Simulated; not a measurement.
# Ir4Er2, PBE: a self-consistent calculation at fixed positions

Program: an electronic-structure code (development build), plane waves with its own PAW datasets. The cell is a known structure type with other elements put in, at an estimated volume. It was generated, and needn't be a real material.

## Input

Lengths are in Å, energies in eV and positions fractional. Keys for the starting density, mixing and convergence are left out.

```yaml
crystal:
  lattice:
    - [0.0, 3.810665, 3.810665]
    - [3.810665, 0.0, 3.810665]
    - [3.810665, 3.810665, 0.0]
  atoms:
    - { symbol: Ir, position: [0.625, 0.625, 0.625] }
    - { symbol: Ir, position: [0.125, 0.625, 0.625] }
    - { symbol: Ir, position: [0.625, 0.625, 0.125] }
    - { symbol: Ir, position: [0.625, 0.125, 0.625] }
    - { symbol: Er, position: [0.0, 0.0, 0.0] }
    - { symbol: Er, position: [0.25, 0.25, 0.25] }
kpoints:
  mp_grid: { grid: [4, 4, 4], shift: [0.0, 0.0, 0.0] }
magnetization:
  spin_polarized: false
scf:
  occupations: { method: fermi_dirac }
  lower_state_search: "off"
hamiltonian:
  pseudopotentials: { kind: paw }
  xc: pbe
basis:
  ecutwfc: 420
```

## Result

- Free energy: -71917.4690 eV per cell, -11986.2448 eV per atom (its zero depends on the PAW datasets)
- Energy extrapolated to zero smearing: -71916.8641 eV per cell
- Valence electrons: 112
- k-points at the start of the run: 8
- Spin: not polarised

Electrons near each atom are the smooth valence density's integral over a sphere (radii in Å: Ir 1.40, Er 1.40). The spheres may overlap, only waves up to 11 Å⁻¹ are summed, and the values aren't ionic charges.

| Atom | Electrons |
|---|---|
| Ir 1 | 16.04 |
| Ir 2 | 16.04 |
| Ir 3 | 16.04 |
| Ir 4 | 16.04 |
| Er 5 | 20.04 |
| Er 6 | 20.04 |

Long-wave Fourier components of the smooth valence density, as its integral over the cell times exp(-iG·r), in electrons:

| h k l | d, Å | Re | Im |
|---|---|---|---|
| 0 0 1 | 4.400 | -0.85 | 0.85 |
| 0 1 0 | 4.400 | -0.85 | 0.85 |
| 1 0 0 | 4.400 | -0.85 | 0.85 |
| 1 1 1 | 4.400 | -0.85 | -0.85 |
| 1 2 1 | 2.695 | 26.8 | 0.00 |
| 2 1 1 | 2.695 | 26.8 | 0.00 |
| 0 1 -1 | 2.695 | 26.8 | 0.00 |
| 1 0 -1 | 2.695 | 26.8 | 0.00 |
| 1 1 2 | 2.695 | 26.8 | 0.00 |
| 1 -1 0 | 2.695 | 26.8 | 0.00 |
| 0 1 2 | 2.298 | 22.0 | 22.0 |
| 0 2 1 | 2.298 | 22.0 | 22.0 |
| 1 0 2 | 2.298 | 22.0 | 22.0 |
| 1 1 -1 | 2.298 | 22.0 | -22.0 |

This state isn't known to be the ground state.
